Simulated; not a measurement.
# BaB2O5Cu, a composed functional: a self-consistent calculation at fixed positions

Program: an electronic-structure code (development build), plane waves with its own PAW datasets. The cell is a slab in vacuum. It was generated, and needn't be a real material.

## Input

Lengths are in Å, energies in eV and positions fractional. Keys for the starting density, mixing and convergence are left out.

```yaml
crystal:
  lattice:
    - [3.836966, 0.0, 0.0]
    - [0.28034, 5.439926, 0.0]
    - [0.0, 0.0, 13.836543]
  atoms:
    - { symbol: Ba, position: [0.10487, 0.72462, 0.298807] }
    - { symbol: B, position: [0.695653, 0.245539, 0.237407] }
    - { symbol: B, position: [0.446798, 0.019971, 0.110631] }
    - { symbol: O, position: [0.579384, 0.036886, 0.202506] }
    - { symbol: O, position: [0.871982, 0.226395, 0.321886] }
    - { symbol: O, position: [0.25331, 0.822967, 0.092861] }
    - { symbol: O, position: [0.58949, 0.464825, 0.210144] }
    - { symbol: O, position: [0.466726, 0.184583, 0.043872] }
    - { symbol: Cu, position: [0.52588, 0.545201, 0.079995] }
kpoints:
  mp_grid: { grid: [5, 4, 1], shift: [0.0, 0.0, 0.0] }
magnetization:
  spin_polarized: false
scf:
  occupations: { method: fermi_dirac }
  lower_state_search: "off"
hamiltonian:
  pseudopotentials: { kind: paw }
  xc: { exchange: r2scan, correlation: pbesol }
basis:
  ecutwfc: 500
```

## Result

- Free energy: -15779.5847 eV per cell, -1753.2872 eV per atom (its zero depends on the PAW datasets)
- Energy extrapolated to zero smearing: -15779.5242 eV per cell
- Valence electrons: 65
- k-points at the start of the run: 11
- Spin: not polarised

Electrons near each atom are the smooth valence density's integral over a sphere (radii in Å: Ba 1.40, B 1.15, O 0.95, Cu 1.40). The spheres may overlap, only waves up to 11 Å⁻¹ are summed, and the values aren't ionic charges.

| Atom | Electrons |
|---|---|
| Ba 1 | 7.32 |
| B 2 | 6.03 |
| B 3 | 5.82 |
| O 4 | 6.17 |
| O 5 | 5.87 |
| O 6 | 5.92 |
| O 7 | 6.02 |
| O 8 | 5.89 |
| Cu 9 | 18.96 |

Long-wave Fourier components of the smooth valence density, as its integral over the cell times exp(-iG·r), in electrons:

| h k l | d, Å | Re | Im |
|---|---|---|---|
| 0 0 1 | 13.836 | 27.4 | -44.2 |
| 0 0 2 | 6.918 | -5.05 | -23.0 |
| 0 1 0 | 5.440 | -9.70 | 0.51 |
| 0 1 1 | 5.063 | -8.21 | 7.93 |
| 0 1 -1 | 5.063 | -8.26 | -1.85 |
| 0 0 3 | 4.612 | 4.76 | -13.5 |
| 0 1 2 | 4.276 | 0.55 | 10.5 |
| 0 1 -2 | 4.276 | -9.97 | -5.45 |
| 1 0 0 | 3.832 | -24.0 | 3.24 |
| 1 0 1 | 3.693 | -19.8 | 9.11 |
| 1 0 -1 | 3.693 | -29.4 | -14.6 |
| 0 1 3 | 3.518 | 5.54 | 6.06 |
| 0 1 -3 | 3.518 | -7.23 | -12.2 |
| 0 0 4 | 3.459 | -2.94 | -22.2 |

This state isn't known to be the ground state.
